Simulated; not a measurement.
# InSiTe3, PBE0: a self-consistent calculation at fixed positions

Program: an electronic-structure code (development build), plane waves with its own PAW datasets. The cell matches entry 1540884 of the Crystallography Open Database, at 1.001 times its volume per atom.

## Input

Lengths are in Å, energies in eV and positions fractional. Keys for the starting density, mixing and convergence are left out.

```yaml
crystal:
  lattice:
    - [3.52163, 6.099641, 0.0]
    - [-3.52163, 6.099641, 0.0]
    - [0.0, 0.0, 7.102279]
  atoms:
    - { symbol: In, position: [0.3333, 0.3334, 0.4999] }
    - { symbol: Si, position: [0.0, 0.0, 0.3382] }
    - { symbol: Te, position: [0.0, 0.6601, 0.23403] }
    - { symbol: Te, position: [0.3399, 0.0, 0.23403] }
    - { symbol: Te, position: [0.6601, 0.3399, 0.23403] }
kpoints:
  mp_grid: { grid: [2, 2, 2], shift: [0, 0, 0] }
magnetization:
  spin_polarized: false
scf:
  occupations: { method: methfessel_paxton, width: 0.0793 }
hamiltonian:
  pseudopotentials: { kind: paw }
  xc: pbe0
basis:
  ecutwfc: 420
```

## Result

The hybrid ran on the mesh above. Its free energy and density were then corrected to a 3×3×3 mesh, by adding the change that a PBE run showed between the two meshes.

- Free energy: -27186.2050 eV per cell, -5437.2410 eV per atom (its zero depends on the PAW datasets)
- Valence electrons: 65
- k-points at the start of the run: 8
- Spin: not polarised

Electrons near each atom are the smooth valence density's integral over a sphere (radii in Å: In 1.40, Si 1.40, Te 1.40). The spheres may overlap, only waves up to 11 Å⁻¹ are summed, and the values aren't ionic charges.

| Atom | Electrons |
|---|---|
| In 1 | 11.28 |
| Si 2 | 3.19 |
| Te 3 | 14.05 |
| Te 4 | 14.06 |
| Te 5 | 14.05 |

Long-wave Fourier components of the smooth valence density, as the integral over the cell of the density times exp(-iG·r), in electrons:

| h k l | d, Å | Re | Im |
|---|---|---|---|
| 0 0 1 | 7.102 | -8.78 | -45.5 |
| 0 1 0 | 6.100 | -3.70 | -9.52 |
| 1 0 0 | 6.100 | -3.70 | -9.54 |
| 1 1 0 | 6.100 | -3.71 | 9.51 |
| 0 1 1 | 4.627 | 3.83 | 7.53 |
| 0 1 -1 | 4.627 | 3.82 | 9.59 |
| 1 0 1 | 4.627 | 3.82 | 7.54 |
| 1 0 -1 | 4.627 | 3.85 | 9.60 |
| 1 1 1 | 4.627 | 3.82 | -9.60 |
| 1 1 -1 | 4.627 | 3.82 | -7.55 |
| 0 0 2 | 3.551 | -23.7 | -4.82 |
| 1 -1 0 | 3.522 | -5.90 | -27.6 |
| 1 2 0 | 3.522 | -5.92 | -27.6 |
| 2 1 0 | 3.522 | -5.93 | 27.6 |

This state isn't known to be the ground state.
